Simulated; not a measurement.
# Cu4Ag4S4, r2SCAN with spin-orbit coupling: a self-consistent calculation at fixed positions

Program: an electronic-structure code (development build), plane waves with its own PAW datasets. The cell is strained, with displaced atoms. It was generated, and needn't be a real material.

## Input

Lengths are in Å, energies in eV and positions fractional. Keys for the starting density, mixing and convergence are left out.

```yaml
crystal:
  lattice:
    - [4.117018, -0.000158, -0.008203]
    - [-0.000258, 6.694909, -0.023443]
    - [-0.016074, -0.028201, 8.112546]
  atoms:
    - { symbol: Cu, position: [0.007154, 0.561183, 0.729544] }
    - { symbol: Cu, position: [0.019743, 0.431447, 0.233623] }
    - { symbol: Cu, position: [0.506023, 0.062309, 0.73377] }
    - { symbol: Cu, position: [0.509842, 0.925081, 0.246602] }
    - { symbol: Ag, position: [0.003971, 0.961191, 0.503708] }
    - { symbol: Ag, position: [0.002899, 0.060924, 0.995418] }
    - { symbol: Ag, position: [0.475825, 0.434333, 0.965122] }
    - { symbol: Ag, position: [0.478296, 0.575996, 0.476649] }
    - { symbol: S, position: [0.992036, 0.245658, 0.728357] }
    - { symbol: S, position: [0.99637, 0.784045, 0.220453] }
    - { symbol: S, position: [0.493592, 0.71655, 0.770999] }
    - { symbol: S, position: [0.486578, 0.29024, 0.255583] }
kpoints:
  mp_grid: { grid: [5, 3, 3], shift: [0.0, 0.0, 0.0] }
magnetization:
  noncollinear: true
  spin_orbit: true
scf:
  occupations: { method: fermi_dirac }
hamiltonian:
  pseudopotentials: { kind: paw_fr }
  xc: r2scan
basis:
  ecutwfc: 500
```

## Result

- Free energy: -60526.8280 eV per cell, -5043.9023 eV per atom (its zero depends on the PAW datasets)
- Energy extrapolated to zero smearing: -60526.8242 eV per cell
- Valence electrons: 176
- k-points at the start of the run: 23
- Spin: spinor wavefunctions, with every site's spin moment under 0.01 μB

Electrons near each atom are the smooth valence density's integral over a sphere (radii in Å: Cu 1.40, Ag 1.40, S 1.32). The spheres may overlap, only waves up to 11 Å⁻¹ are summed, and the values aren't ionic charges.

| Atom | Electrons |
|---|---|
| Cu 1 | 18.79 |
| Cu 2 | 18.65 |
| Cu 3 | 18.48 |
| Cu 4 | 18.58 |
| Ag 5 | 17.93 |
| Ag 6 | 17.93 |
| Ag 7 | 17.99 |
| Ag 8 | 17.94 |
| S 9 | 5.51 |
| S 10 | 5.44 |
| S 11 | 5.44 |
| S 12 | 5.46 |

Long-wave Fourier components of the smooth valence density, as the integral over the cell of the density times exp(-iG·r), in electrons:

| h k l | d, Å | Re | Im |
|---|---|---|---|
| 0 0 1 | 8.112 | -1.38 | 2.04 |
| 0 1 0 | 6.695 | 0.14 | -0.81 |
| 0 1 -1 | 5.181 | -5.16 | -21.6 |
| 0 1 1 | 5.146 | 1.70 | -23.0 |
| 1 0 0 | 4.117 | 0.19 | -6.33 |
| 0 0 2 | 4.056 | -20.7 | -1.73 |
| 1 0 -1 | 3.677 | 1.83 | -0.16 |
| 1 0 1 | 3.665 | 0.01 | -0.36 |
| 1 -1 0 | 3.507 | -1.98 | 11.5 |
| 1 1 0 | 3.507 | -3.57 | 2.47 |
| 0 1 -2 | 3.480 | 3.67 | 5.22 |
| 0 1 2 | 3.458 | 3.45 | -7.25 |
| 0 2 0 | 3.347 | 68.0 | -0.24 |
| 1 1 -1 | 3.227 | 12.9 | -0.39 |

This state isn't known to be the ground state.
